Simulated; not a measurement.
# Li2S2Rb2, r2SCAN: a self-consistent calculation at fixed positions

Program: an electronic-structure code (development build), plane waves with its own PAW datasets. The cell is strained, with displaced atoms. It was generated, and needn't be a real material.

## Input

Lengths are in Å, energies in eV and positions fractional. Keys for the starting density, mixing and convergence are left out.

```yaml
crystal:
  lattice:
    - [4.415584, 0.102818, 0.129421]
    - [0.102818, 4.423313, 0.023454]
    - [0.21224, 0.038463, 7.133247]
  atoms:
    - { symbol: Li, position: [0.977093, 0.977455, 0.999449] }
    - { symbol: Li, position: [0.548224, 0.493633, 0.006202] }
    - { symbol: S, position: [0.016459, 0.497247, 0.196549] }
    - { symbol: S, position: [0.516304, 0.038701, 0.821952] }
    - { symbol: Rb, position: [0.967608, 0.514615, 0.673517] }
    - { symbol: Rb, position: [0.504497, 0.009005, 0.3345] }
kpoints:
  mp_grid: { grid: [4, 4, 3], shift: [0.0, 0.0, 0.0] }
magnetization:
  spin_polarized: false
scf:
  occupations: { method: fermi_dirac, width: 0.0282 }
  lower_state_search: "off"
hamiltonian:
  pseudopotentials: { kind: paw }
  xc: r2scan
basis:
  ecutwfc: 500
```

## Result

- Free energy: -8785.8664 eV per cell, -1464.3111 eV per atom (its zero depends on the PAW datasets)
- Energy extrapolated to zero smearing: -8785.8664 eV per cell
- Valence electrons: 36
- k-points at the start of the run: 26
- Spin: not polarised

Electrons near each atom are the smooth valence density's integral over a sphere (radii in Å: Li 1.40, S 1.32, Rb 1.40). The spheres may overlap, only waves up to 11 Å⁻¹ are summed, and the values aren't ionic charges.

| Atom | Electrons |
|---|---|
| Li 1 | 2.73 |
| Li 2 | 2.75 |
| S 3 | 5.34 |
| S 4 | 5.36 |
| Rb 5 | 7.51 |
| Rb 6 | 7.50 |

Long-wave Fourier components of the smooth valence density, as the integral over the cell of the density times exp(-iG·r), in electrons:

| h k l | d, Å | Re | Im |
|---|---|---|---|
| 0 0 1 | 7.124 | 2.11 | -0.17 |
| 0 1 0 | 4.420 | -0.13 | -0.70 |
| 1 0 0 | 4.406 | -0.04 | 2.38 |
| 1 0 1 | 3.850 | -1.60 | 2.71 |
| 0 1 1 | 3.770 | 0.17 | -2.59 |
| 0 1 -1 | 3.741 | 0.02 | 2.01 |
| 1 0 -1 | 3.653 | 1.43 | -1.96 |
| 0 0 2 | 3.562 | -6.36 | 0.72 |
| 1 1 0 | 3.195 | -11.2 | 1.24 |
| 1 -1 0 | 3.051 | -10.3 | -2.04 |
| 1 1 1 | 2.970 | 5.66 | 0.64 |
| 1 1 -1 | 2.863 | 5.44 | 0.43 |
| 1 0 2 | 2.853 | -0.39 | -9.50 |
| 1 -1 1 | 2.840 | 6.80 | 0.02 |

This state isn't known to be the ground state.
